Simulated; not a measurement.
# Rh4Si4Nb4, a composed functional: a self-consistent calculation at fixed positions

Program: an electronic-structure code (development build), plane waves with its own PAW datasets. The cell matches entry 1522283 of the Crystallography Open Database, at 1.011 times its volume per atom.

## Input

Lengths are in Å, energies in eV and positions fractional. Keys for the starting density, mixing and convergence are left out.

```yaml
crystal:
  lattice:
    - [6.39915483, 0.0, 0.0]
    - [0.0, 3.75659293, 0.0]
    - [0.0, 0.0, 7.30944866]
  atoms:
    - { symbol: Rh, position: [0.1456, 0.25, 0.5617] }
    - { symbol: Rh, position: [0.3544, 0.75, 0.0617] }
    - { symbol: Rh, position: [0.6456, 0.25, 0.9383] }
    - { symbol: Rh, position: [0.8544, 0.75, 0.4383] }
    - { symbol: Si, position: [0.7693, 0.25, 0.6284] }
    - { symbol: Si, position: [0.7307, 0.75, 0.1284] }
    - { symbol: Si, position: [0.2693, 0.25, 0.8716] }
    - { symbol: Si, position: [0.2307, 0.75, 0.3716] }
    - { symbol: Nb, position: [0.0257, 0.25, 0.1735] }
    - { symbol: Nb, position: [0.4743, 0.75, 0.6735] }
    - { symbol: Nb, position: [0.5257, 0.25, 0.3265] }
    - { symbol: Nb, position: [0.9743, 0.75, 0.8265] }
kpoints:
  mp_grid: { grid: [3, 5, 3], shift: [0.5, 0.0, 0.0] }
magnetization:
  spin_polarized: false
scf:
  occupations: { method: fermi_dirac }
  lower_state_search: "off"
hamiltonian:
  pseudopotentials: { kind: paw }
  xc:
    exchange: { pbe: { weight: 1.0, kappa: 0.86, mu: 0.1705 } }
    correlation: lyp
basis:
  ecutwfc: 420
```

## Result

- Free energy: -46054.8176 eV per cell, -3837.9015 eV per atom (its zero depends on the PAW datasets)
- Energy extrapolated to zero smearing: -46054.7486 eV per cell
- Valence electrons: 136
- k-points at the start of the run: 12
- Spin: not polarised

Electrons near each atom are the smooth valence density's integral over a sphere (radii in Å: Rh 1.40, Si 1.40, Nb 1.40). The spheres may overlap, only waves up to 11 Å⁻¹ are summed, and the values aren't ionic charges.

| Atom | Electrons |
|---|---|
| Rh 1 | 16.69 |
| Rh 2 | 16.69 |
| Rh 3 | 16.69 |
| Rh 4 | 16.69 |
| Si 5 | 4.10 |
| Si 6 | 4.10 |
| Si 7 | 4.10 |
| Si 8 | 4.10 |
| Nb 9 | 11.35 |
| Nb 10 | 11.35 |
| Nb 11 | 11.35 |
| Nb 12 | 11.35 |

Long-wave Fourier components of the smooth valence density, as its integral over the cell times exp(-iG·r), in electrons:

| h k l | d, Å | Re | Im |
|---|---|---|---|
| 1 0 1 | 4.815 | -14.5 | 0.00 |
| 1 0 -1 | 4.815 | -14.5 | 0.00 |
| 0 0 2 | 3.655 | 16.3 | 0.00 |
| 0 1 1 | 3.341 | -4.98 | 0.00 |
| 0 1 -1 | 3.341 | 4.98 | 0.00 |
| 2 0 0 | 3.200 | 10.8 | 0.00 |
| 1 0 2 | 3.174 | -23.6 | 0.00 |
| 1 0 -2 | 3.174 | 23.6 | 0.00 |
| 1 1 1 | 2.962 | 26.2 | 0.00 |
| 1 1 -1 | 2.962 | 26.2 | 0.00 |
| 1 -1 1 | 2.962 | -26.2 | 0.00 |
| 1 -1 -1 | 2.962 | -26.2 | 0.00 |
| 2 0 1 | 2.931 | 7.24 | 0.00 |
| 2 0 -1 | 2.931 | -7.24 | 0.00 |

This state isn't known to be the ground state.
